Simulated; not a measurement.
# Sb2Ga2F4Co4, r2SCAN +U: a self-consistent calculation at fixed positions

Program: an electronic-structure code (development build), plane waves with its own PAW datasets. The cell is a known structure type with other elements put in, at an estimated volume. It was generated, and needn't be a real material.

## Input

Lengths are in Å, energies in eV and positions fractional. Keys for the starting density, mixing and convergence are left out.

```yaml
crystal:
  lattice:
    - [0.0, 5.222019, 0.0]
    - [6.270476, -2.61101, 0.0]
    - [1.390612, 0.0, -5.620485]
  atoms:
    - { symbol: Sb, position: [0.18497, 0.0, 0.75] }
    - { symbol: Sb, position: [0.81503, 0.0, 0.25] }
    - { symbol: Ga, position: [0.5, 0.5, 0.0] }
    - { symbol: Ga, position: [0.0, 0.5, 0.5] }
    - { symbol: F, position: [0.7438, 0.3928, 0.8171] }
    - { symbol: F, position: [0.351, 0.6072, 0.6829] }
    - { symbol: F, position: [0.2562, 0.6072, 0.1829] }
    - { symbol: F, position: [0.649, 0.3928, 0.3171] }
    - { symbol: Co, position: [0.1858, 0.1958, 0.0325] }
    - { symbol: Co, position: [0.99, 0.8042, 0.4675] }
    - { symbol: Co, position: [0.8142, 0.8042, 0.9675] }
    - { symbol: Co, position: [0.01, 0.1958, 0.5325] }
kpoints:
  mp_grid: { grid: [4, 3, 3], shift: [0.0, 0.0, 0.0] }
magnetization:
  spin_polarized: false
scf:
  occupations: { method: tetrahedron }
  lower_state_search: "off"
hamiltonian:
  pseudopotentials: { kind: paw }
  xc: r2scan
  hubbard:
    projectors: all-electron-ortho-atomic
    sites: [{ species: Co, l: d, u_eff: 3.05 }]
basis:
  ecutwfc: 500
```

## Result

- Free energy: -44320.4813 eV per cell, -3693.3734 eV per atom (its zero depends on the PAW datasets)
- Valence electrons: 152
- k-points at the start of the run: 19
- Spin: not polarised

Electrons near each atom are the smooth valence density's integral over a sphere (radii in Å: Sb 1.40, Ga 1.40, F 0.96, Co 1.39). The spheres may overlap, only waves up to 11 Å⁻¹ are summed, and the values aren't ionic charges.

| Atom | Electrons |
|---|---|
| Sb 1 | 13.87 |
| Sb 2 | 13.87 |
| Ga 3 | 12.74 |
| Ga 4 | 12.75 |
| F 5 | 6.69 |
| F 6 | 6.69 |
| F 7 | 6.69 |
| F 8 | 6.69 |
| Co 9 | 17.35 |
| Co 10 | 17.35 |
| Co 11 | 17.35 |
| Co 12 | 17.35 |

Eigenvalues of the Hubbard occupation matrices (for one spin):

- Co 9 3d: 0.70 0.77 0.84 0.90 0.92
- Co 10 3d: 0.70 0.78 0.84 0.90 0.93
- Co 11 3d: 0.70 0.77 0.84 0.90 0.92
- Co 12 3d: 0.70 0.78 0.84 0.90 0.93

Long-wave Fourier components of the smooth valence density, as its integral over the cell times exp(-iG·r), in electrons:

| h k l | d, Å | Re | Im |
|---|---|---|---|
| 0 1 0 | 6.087 | 2.77 | 0.00 |
| 1 -1 0 | 4.799 | 43.1 | 0.00 |
| 1 0 0 | 4.799 | 43.1 | 0.00 |
| 1 0 1 | 3.833 | -21.7 | 0.00 |
| 1 -1 -1 | 3.833 | 21.7 | 0.00 |
| 1 0 -1 | 3.490 | -44.1 | 0.00 |
| 1 -1 1 | 3.490 | 44.1 | 0.00 |
| 1 -2 0 | 3.204 | 13.8 | 0.00 |
| 1 1 0 | 3.204 | 13.8 | 0.00 |
| 0 2 0 | 3.043 | 1.31 | 0.00 |
| 1 1 1 | 3.043 | 14.3 | 0.00 |
| 1 -2 -1 | 3.043 | -14.3 | 0.00 |
| 0 1 2 | 2.822 | -16.7 | 0.00 |
| 0 0 2 | 2.810 | 31.9 | 0.00 |

This state isn't known to be the ground state.
